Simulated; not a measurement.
# Bi2O9SrTa2, r2SCAN: a self-consistent calculation at fixed positions

Program: an electronic-structure code (development build), plane waves with its own PAW datasets. The cell is strained, with displaced atoms. It was generated, and needn't be a real material.

## Input

Lengths are in Å, energies in eV and positions fractional. Keys for the starting density, mixing and convergence are left out.

```yaml
crystal:
  lattice:
    - [-1.98535493, 1.92376046, 12.83795089]
    - [1.93851503, -1.94841201, 12.83448523]
    - [2.02022997, 1.98328705, -12.84180129]
  atoms:
    - { symbol: Bi, position: [0.21717551, 0.20995018, 0.01403906] }
    - { symbol: Bi, position: [0.76088151, 0.78892605, 0.96579723] }
    - { symbol: O, position: [0.52239614, 0.49023071, 0.01382979] }
    - { symbol: O, position: [0.33954745, 0.33238875, 0.98329857] }
    - { symbol: O, position: [0.68718245, 0.66878086, 0.03859781] }
    - { symbol: Sr, position: [0.9986936, 0.99585309, 0.99810388] }
    - { symbol: O, position: [0.75751946, 0.23105366, 0.48424443] }
    - { symbol: O, position: [0.2590996, 0.71699699, 0.46538355] }
    - { symbol: O, position: [0.55094783, 0.05430597, 0.44915749] }
    - { symbol: O, position: [0.04784435, 0.56848533, 0.45324546] }
    - { symbol: O, position: [0.44067767, 0.91445569, 0.50828384] }
    - { symbol: O, position: [0.91941364, 0.42556198, 0.49906365] }
    - { symbol: Ta, position: [0.39182872, 0.403641, 0.96361741] }
    - { symbol: Ta, position: [0.58396015, 0.6027046, 0.00657974] }
kpoints:
  mp_grid: { grid: [5, 5, 6], shift: [0.0, 0.0, 0.0] }
magnetization:
  spin_polarized: false
scf:
  occupations: { method: fermi_dirac, width: 0.0262 }
  lower_state_search: "off"
hamiltonian:
  pseudopotentials: { kind: paw }
  xc: r2scan
basis:
  ecutwfc: 500
```

## Result

- Free energy: -53393.9907 eV per cell, -3813.8565 eV per atom (its zero depends on the PAW datasets)
- Energy extrapolated to zero smearing: -53393.9907 eV per cell
- Valence electrons: 120
- k-points at the start of the run: 76
- Spin: not polarised

Electrons near each atom are the smooth valence density's integral over a sphere (radii in Å: Bi 1.40, O 0.95, Sr 1.40, Ta 1.40). The spheres may overlap, only waves up to 11 Å⁻¹ are summed, and the values aren't ionic charges.

| Atom | Electrons |
|---|---|
| Bi 1 | 12.56 |
| Bi 2 | 12.74 |
| O 3 | 5.71 |
| O 4 | 5.73 |
| O 5 | 5.80 |
| Sr 6 | 8.01 |
| O 7 | 5.76 |
| O 8 | 5.79 |
| O 9 | 5.83 |
| O 10 | 5.85 |
| O 11 | 5.82 |
| O 12 | 5.86 |
| Ta 13 | 12.05 |
| Ta 14 | 12.28 |

Long-wave Fourier components of the smooth valence density, as the integral over the cell of the density times exp(-iG·r), in electrons:

| h k l | d, Å | Re | Im |
|---|---|---|---|
| 1 1 -1 | 12.836 | -1.07 | 0.08 |
| 2 2 -2 | 6.418 | 7.79 | 1.10 |
| 3 3 -3 | 4.279 | -25.7 | 4.65 |
| 1 0 -1 | 3.914 | -13.9 | -0.06 |
| 0 1 0 | 3.910 | -13.2 | 0.84 |
| 0 1 -1 | 3.863 | -12.5 | -0.77 |
| 1 0 0 | 3.861 | -14.8 | 1.07 |
| 2 1 -2 | 3.598 | -3.76 | 0.01 |
| 1 2 -1 | 3.588 | 0.43 | -0.45 |
| 1 2 -2 | 3.556 | -3.89 | 0.54 |
| 2 1 -1 | 3.551 | 0.52 | -0.94 |
| 4 4 -4 | 3.209 | -8.31 | 0.26 |
| 3 2 -3 | 3.140 | 27.8 | -0.43 |
| 2 3 -2 | 3.129 | 26.2 | -1.54 |

This state isn't known to be the ground state.
